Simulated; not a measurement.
# As2Ca6, PBE: a self-consistent calculation at fixed positions

Program: an electronic-structure code (development build), plane waves with its own PAW datasets. The cell is a known structure type with other elements put in, then strained and with its atoms displaced. It was generated, and needn't be a real material.

## Input

Lengths are in Å, energies in eV and positions fractional. Keys for the starting density, mixing and convergence are left out.

```yaml
crystal:
  lattice:
    - [5.125675, 0.037731, -0.063073]
    - [-2.530162, 4.537555, -0.054267]
    - [-0.110191, -0.17309, 8.989153]
  atoms:
    - { symbol: As, position: [0.308192, 0.659629, 0.244102] }
    - { symbol: As, position: [0.653033, 0.35423, 0.738245] }
    - { symbol: Ca, position: [0.996873, 0.997928, 0.242053] }
    - { symbol: Ca, position: [0.006572, 0.989813, 0.742553] }
    - { symbol: Ca, position: [0.29524, 0.694123, 0.566271] }
    - { symbol: Ca, position: [0.63259, 0.275805, 0.088789] }
    - { symbol: Ca, position: [0.330815, 0.680631, 0.927038] }
    - { symbol: Ca, position: [0.700662, 0.331731, 0.415829] }
kpoints:
  mp_grid: { grid: [4, 4, 2], shift: [0.0, 0.5, 0.0] }
magnetization:
  spin_polarized: false
scf:
  occupations: { method: fermi_dirac }
  lower_state_search: "off"
hamiltonian:
  pseudopotentials: { kind: paw }
  xc: pbe
basis:
  ecutwfc: 420
```

## Result

- Free energy: -20615.6251 eV per cell, -2576.9531 eV per atom (its zero depends on the PAW datasets)
- Energy extrapolated to zero smearing: -20615.5115 eV per cell
- Valence electrons: 90
- k-points at the start of the run: 16
- Spin: not polarised

Electrons near each atom are the smooth valence density's integral over a sphere (radii in Å: As 1.40, Ca 1.40). The spheres may overlap, only waves up to 11 Å⁻¹ are summed, and the values aren't ionic charges.

| Atom | Electrons |
|---|---|
| As 1 | 14.11 |
| As 2 | 14.04 |
| Ca 3 | 8.55 |
| Ca 4 | 8.53 |
| Ca 5 | 8.55 |
| Ca 6 | 8.57 |
| Ca 7 | 8.53 |
| Ca 8 | 8.58 |

Long-wave Fourier components of the smooth valence density, as its integral over the cell times exp(-iG·r), in electrons:

| h k l | d, Å | Re | Im |
|---|---|---|---|
| 0 0 1 | 8.982 | -0.80 | -1.75 |
| 0 1 0 | 4.554 | -9.84 | 1.09 |
| 1 0 0 | 4.492 | -9.46 | -2.60 |
| 0 0 2 | 4.491 | -22.7 | -3.95 |
| 1 -1 0 | 4.440 | -16.0 | -3.42 |
| 0 1 -1 | 4.125 | -5.23 | 0.96 |
| 1 0 -1 | 4.083 | 6.10 | -0.52 |
| 0 1 1 | 4.001 | 8.98 | -0.67 |
| 1 -1 -1 | 3.984 | -10.2 | -1.78 |
| 1 -1 1 | 3.976 | 14.0 | 6.34 |
| 1 0 1 | 3.955 | -12.0 | -3.11 |
| 0 1 -2 | 3.260 | -2.94 | 2.79 |
| 1 0 -2 | 3.241 | -6.91 | -1.87 |
| 1 -1 -2 | 3.161 | -8.39 | 2.78 |

This state isn't known to be the ground state.
